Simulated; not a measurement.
# ReC6Ba2Ca, a composed functional: a self-consistent calculation at fixed positions

Program: an electronic-structure code (development build), plane waves with its own PAW datasets. The cell is a known structure type with other elements put in, at an estimated volume. It was generated, and needn't be a real material.

## Input

Lengths are in Å, energies in eV and positions fractional. Keys for the starting density, mixing and convergence are left out.

```yaml
crystal:
  lattice:
    - [0.0, 4.1334343, 4.1334343]
    - [4.1334343, 0.0, 4.1334343]
    - [4.1334343, 4.1334343, 0.0]
  atoms:
    - { symbol: Re, position: [0.0, 0.0, 0.0] }
    - { symbol: C, position: [0.767, 0.233, 0.233] }
    - { symbol: C, position: [0.233, 0.767, 0.233] }
    - { symbol: C, position: [0.233, 0.767, 0.767] }
    - { symbol: C, position: [0.767, 0.233, 0.767] }
    - { symbol: C, position: [0.233, 0.233, 0.767] }
    - { symbol: C, position: [0.767, 0.767, 0.233] }
    - { symbol: Ba, position: [0.25, 0.25, 0.25] }
    - { symbol: Ba, position: [0.75, 0.75, 0.75] }
    - { symbol: Ca, position: [0.5, 0.5, 0.5] }
kpoints:
  mp_grid: { grid: [4, 4, 4], shift: [0.0, 0.0, 0.0] }
magnetization:
  spin_polarized: false
scf:
  occupations: { method: fermi_dirac }
  lower_state_search: "off"
hamiltonian:
  pseudopotentials: { kind: paw }
  xc:
    exchange: { pbe: { weight: 1.0, kappa: 0.953, mu: 0.1426 } }
    correlation: pbesol
basis:
  ecutwfc: 420
```

## Result

- Free energy: -25808.5964 eV per cell, -2580.8596 eV per atom (its zero depends on the PAW datasets)
- Energy extrapolated to zero smearing: -25808.4997 eV per cell
- Valence electrons: 69
- k-points at the start of the run: 8
- Spin: not polarised

Electrons near each atom are the smooth valence density's integral over a sphere (radii in Å: Re 1.40, C 1.06, Ba 1.40, Ca 1.40). The spheres may overlap, only waves up to 11 Å⁻¹ are summed, and the values aren't ionic charges.

| Atom | Electrons |
|---|---|
| Re 1 | 15.18 |
| C 2 | 3.64 |
| C 3 | 3.64 |
| C 4 | 3.64 |
| C 5 | 3.64 |
| C 6 | 3.64 |
| C 7 | 3.64 |
| Ba 8 | 7.50 |
| Ba 9 | 7.50 |
| Ca 10 | 9.44 |

Long-wave Fourier components of the smooth valence density, as its integral over the cell times exp(-iG·r), in electrons:

| h k l | d, Å | Re | Im |
|---|---|---|---|
| 0 0 1 | 4.773 | 5.77 | 0.00 |
| 0 1 0 | 4.773 | 5.77 | 0.00 |
| 1 0 0 | 4.773 | 5.77 | 0.00 |
| 1 1 1 | 4.773 | 5.77 | 0.00 |
| 0 1 1 | 4.133 | 13.1 | 0.00 |
| 1 0 1 | 4.133 | 13.1 | 0.00 |
| 1 1 0 | 4.133 | 13.1 | 0.00 |
| 0 1 -1 | 2.923 | 15.8 | 0.00 |
| 1 0 -1 | 2.923 | 15.8 | 0.00 |
| 1 1 2 | 2.923 | 15.8 | 0.00 |
| 1 -1 0 | 2.923 | 15.8 | 0.00 |
| 1 2 1 | 2.923 | 15.8 | 0.00 |
| 2 1 1 | 2.923 | 15.8 | 0.00 |
| 0 1 2 | 2.493 | 1.34 | 0.00 |

This state isn't known to be the ground state.
